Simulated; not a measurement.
# Ir6Hf2B7C, RPBE: a self-consistent calculation at fixed positions

Program: an electronic-structure code (development build), plane waves with its own PAW datasets. The cell is a crystal's, with a point defect. It was generated, and needn't be a real material.

## Input

Lengths are in Å, energies in eV and positions fractional. Keys for the starting density, mixing and convergence are left out.

```yaml
crystal:
  lattice:
    - [7.622578, -0.070154, 0.065177]
    - [-3.872044, 6.527106, -0.050456]
    - [0.03011, -0.009531, 3.517093]
  atoms:
    - { symbol: Ir, position: [0.08489, 0.332102, 0.243602] }
    - { symbol: Ir, position: [0.74932, 0.071558, 0.7388] }
    - { symbol: Ir, position: [0.667321, 0.751216, 0.253383] }
    - { symbol: Ir, position: [0.92727, 0.678761, 0.744311] }
    - { symbol: Ir, position: [0.273289, 0.940431, 0.234504] }
    - { symbol: Ir, position: [0.325801, 0.234939, 0.752206] }
    - { symbol: Hf, position: [0.341916, 0.661735, 0.738643] }
    - { symbol: Hf, position: [0.685998, 0.339838, 0.254888] }
    - { symbol: B, position: [0.000311, 0.001821, 0.016226] }
    - { symbol: B, position: [0.990197, 0.000204, 0.510563] }
    - { symbol: C, position: [0.393808, 0.454275, 0.260405] }
    - { symbol: B, position: [0.940911, 0.39035, 0.744394] }
    - { symbol: B, position: [0.581434, 0.974339, 0.22037] }
    - { symbol: B, position: [0.613551, 0.56419, 0.740628] }
    - { symbol: B, position: [0.046777, 0.606268, 0.26908] }
    - { symbol: B, position: [0.437224, 0.048965, 0.762011] }
kpoints:
  mp_grid: { grid: [3, 3, 5], shift: [0.0, 0.5, 0.0] }
magnetization:
  spin_polarized: false
scf:
  occupations: { method: cold, width: 0.0841 }
  lower_state_search: "off"
hamiltonian:
  pseudopotentials: { kind: paw }
  xc: rpbe
basis:
  ecutwfc: 420
```

## Result

- Free energy: -104515.1545 eV per cell, -6532.1972 eV per atom (its zero depends on the PAW datasets)
- Energy extrapolated to zero smearing: -104515.1551 eV per cell
- Valence electrons: 179
- k-points at the start of the run: 23
- Spin: not polarised

Electrons near each atom are the smooth valence density's integral over a sphere (radii in Å: Ir 1.40, Hf 1.40, B 1.15, C 1.06). The spheres may overlap, only waves up to 11 Å⁻¹ are summed, and the values aren't ionic charges.

| Atom | Electrons |
|---|---|
| Ir 1 | 16.44 |
| Ir 2 | 16.62 |
| Ir 3 | 16.54 |
| Ir 4 | 16.45 |
| Ir 5 | 16.52 |
| Ir 6 | 16.40 |
| Hf 7 | 24.13 |
| Hf 8 | 24.18 |
| B 9 | 3.15 |
| B 10 | 3.16 |
| C 11 | 3.84 |
| B 12 | 3.20 |
| B 13 | 3.40 |
| B 14 | 3.18 |
| B 15 | 3.16 |
| B 16 | 3.50 |

Long-wave Fourier components of the smooth valence density, as its integral over the cell times exp(-iG·r), in electrons:

| h k l | d, Å | Re | Im |
|---|---|---|---|
| 1 -1 0 | 6.626 | -9.37 | 2.34 |
| 1 0 0 | 6.520 | -11.6 | 0.86 |
| 0 1 0 | 6.491 | -9.47 | -0.81 |
| 2 -1 0 | 3.810 | 8.93 | -6.04 |
| 1 -2 0 | 3.793 | 11.6 | -5.13 |
| 1 1 0 | 3.733 | 6.37 | -3.42 |
| 0 0 1 | 3.517 | -1.78 | -1.00 |
| 2 -2 0 | 3.313 | -33.1 | 4.81 |
| 2 0 0 | 3.260 | -32.8 | 6.23 |
| 0 2 0 | 3.246 | -25.2 | -2.22 |
| 1 -1 1 | 3.129 | -15.0 | 0.37 |
| 1 0 1 | 3.111 | 17.4 | -1.73 |
| 0 1 -1 | 3.099 | 20.2 | -3.31 |
| 0 1 1 | 3.085 | -16.2 | 1.17 |

This state isn't known to be the ground state.
